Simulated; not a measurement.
# N4Ti4I4, PBE: a self-consistent calculation at fixed positions

Program: an electronic-structure code (development build), plane waves with its own PAW datasets. The cell is strained, with displaced atoms. It was generated, and needn't be a real material.

## Input

Lengths are in Å, energies in eV and positions fractional. Keys for the starting density, mixing and convergence are left out.

```yaml
crystal:
  lattice:
    - [4.046311, 3.706141, -0.035672]
    - [-4.02181, 3.67867, -0.020875]
    - [-0.016811, -0.072032, 9.276457]
  atoms:
    - { symbol: "N", position: [0.017745, 0.994604, 0.96239] }
    - { symbol: "N", position: [0.49143, 0.485275, 0.964245] }
    - { symbol: "N", position: [0.500355, 0.995572, 0.036798] }
    - { symbol: "N", position: [0.016627, 0.48966, 0.02103] }
    - { symbol: Ti, position: [0.224723, 0.271462, 0.090883] }
    - { symbol: Ti, position: [0.750395, 0.735777, 0.081346] }
    - { symbol: Ti, position: [0.777977, 0.242126, 0.921348] }
    - { symbol: Ti, position: [0.26133, 0.77897, 0.911256] }
    - { symbol: I, position: [0.013493, 0.995385, 0.349512] }
    - { symbol: I, position: [0.46618, 0.470097, 0.329466] }
    - { symbol: I, position: [0.507629, 0.018227, 0.670339] }
    - { symbol: I, position: [0.97571, 0.504512, 0.673071] }
kpoints:
  mp_grid: { grid: [4, 4, 2], shift: [0.5, 0.5, 0.5] }
magnetization:
  spin_polarized: false
scf:
  occupations: { method: fermi_dirac }
  lower_state_search: "off"
hamiltonian:
  pseudopotentials: { kind: paw }
  xc: pbe
basis:
  ecutwfc: 420
```

## Result

- Free energy: -41598.1529 eV per cell, -3466.5127 eV per atom (its zero depends on the PAW datasets)
- Energy extrapolated to zero smearing: -41598.1433 eV per cell
- Valence electrons: 136
- k-points at the start of the run: 16
- Spin: not polarised

Electrons near each atom are the smooth valence density's integral over a sphere (radii in Å: N 1.02, Ti 1.40, I 1.40). The spheres may overlap, only waves up to 11 Å⁻¹ are summed, and the values aren't ionic charges.

| Atom | Electrons |
|---|---|
| N 1 | 4.92 |
| N 2 | 4.75 |
| N 3 | 4.78 |
| N 4 | 4.98 |
| Ti 5 | 11.29 |
| Ti 6 | 10.83 |
| Ti 7 | 11.13 |
| Ti 8 | 11.17 |
| I 9 | 15.07 |
| I 10 | 15.09 |
| I 11 | 15.08 |
| I 12 | 15.09 |

Long-wave Fourier components of the smooth valence density, as its integral over the cell times exp(-iG·r), in electrons:

| h k l | d, Å | Re | Im |
|---|---|---|---|
| 0 0 1 | 9.276 | 25.2 | 1.37 |
| 1 0 0 | 5.465 | 2.65 | -2.60 |
| 0 1 0 | 5.429 | 0.26 | -4.02 |
| 1 0 -1 | 4.737 | 6.39 | -0.59 |
| 0 1 -1 | 4.704 | 0.01 | -1.29 |
| 1 0 1 | 4.681 | -4.72 | 0.93 |
| 0 1 1 | 4.667 | -3.43 | 3.26 |
| 0 0 2 | 4.638 | 7.32 | 2.23 |
| 1 -1 0 | 4.034 | 0.02 | -1.35 |
| 1 -1 -1 | 3.704 | -4.33 | 58.0 |
| 1 -1 1 | 3.695 | 0.83 | -49.4 |
| 1 1 0 | 3.692 | -1.04 | 0.67 |
| 1 0 -2 | 3.561 | -1.69 | -0.95 |
| 0 1 -2 | 3.542 | 2.69 | -2.76 |

This state isn't known to be the ground state.
